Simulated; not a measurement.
# NiV2Se4, r2SCAN: a self-consistent calculation at fixed positions

Program: an electronic-structure code (development build), plane waves with its own PAW datasets. The cell is strained, with displaced atoms. It was generated, and needn't be a real material.

## Input

Lengths are in Å, energies in eV and positions fractional. Keys for the starting density, mixing and convergence are left out.

```yaml
crystal:
  lattice:
    - [0.003239, 3.346344, -0.003522]
    - [6.314356, -1.667075, 0.001584]
    - [2.703723, 0.008228, -5.35104]
  atoms:
    - { symbol: Ni, position: [0.002503, 0.002916, 0.012793] }
    - { symbol: V, position: [0.743517, 0.489582, 0.300137] }
    - { symbol: V, position: [0.255505, 0.527156, 0.69687] }
    - { symbol: Se, position: [0.640956, 0.281113, 0.017355] }
    - { symbol: Se, position: [0.367884, 0.727269, 0.974273] }
    - { symbol: Se, position: [0.10531, 0.227139, 0.549631] }
    - { symbol: Se, position: [0.895298, 0.776184, 0.447606] }
kpoints:
  mp_grid: { grid: [6, 3, 4], shift: [0.5, 0.5, 0.5] }
magnetization:
  spin_polarized: false
scf:
  occupations: { method: fermi_dirac }
  lower_state_search: "off"
hamiltonian:
  pseudopotentials: { kind: paw }
  xc: r2scan
basis:
  ecutwfc: 500
```

## Result

- Free energy: -33596.3203 eV per cell, -4799.4743 eV per atom (its zero depends on the PAW datasets)
- Energy extrapolated to zero smearing: -33596.2379 eV per cell
- Valence electrons: 108
- k-points at the start of the run: 36
- Spin: not polarised

Electrons near each atom are the smooth valence density's integral over a sphere (radii in Å: Ni 1.38, V 1.40, Se 1.40). The spheres may overlap, only waves up to 11 Å⁻¹ are summed, and the values aren't ionic charges.

| Atom | Electrons |
|---|---|
| Ni 1 | 17.86 |
| V 2 | 12.63 |
| V 3 | 12.66 |
| Se 4 | 15.30 |
| Se 5 | 15.30 |
| Se 6 | 15.37 |
| Se 7 | 15.49 |

Long-wave Fourier components of the smooth valence density, as its integral over the cell times exp(-iG·r), in electrons:

| h k l | d, Å | Re | Im |
|---|---|---|---|
| 0 1 0 | 5.637 | -6.23 | 0.94 |
| 0 0 1 | 5.351 | 10.3 | -0.88 |
| 0 1 1 | 5.235 | 16.9 | -1.80 |
| 0 1 -1 | 3.223 | 10.4 | 0.65 |
| 1 0 0 | 3.209 | 16.5 | 0.15 |
| 1 -1 0 | 3.207 | 14.7 | 0.12 |
| 0 2 1 | 3.147 | 14.8 | -1.22 |
| 0 1 2 | 2.997 | 8.26 | -3.24 |
| 1 0 1 | 2.925 | 5.50 | -1.16 |
| 1 -1 -1 | 2.918 | 7.89 | 2.18 |
| 0 2 0 | 2.819 | -11.0 | -0.66 |
| 0 0 2 | 2.675 | 36.1 | -1.00 |
| 0 2 2 | 2.617 | -36.0 | -1.26 |
| 1 -1 1 | 2.610 | -33.4 | -2.56 |

This state isn't known to be the ground state.
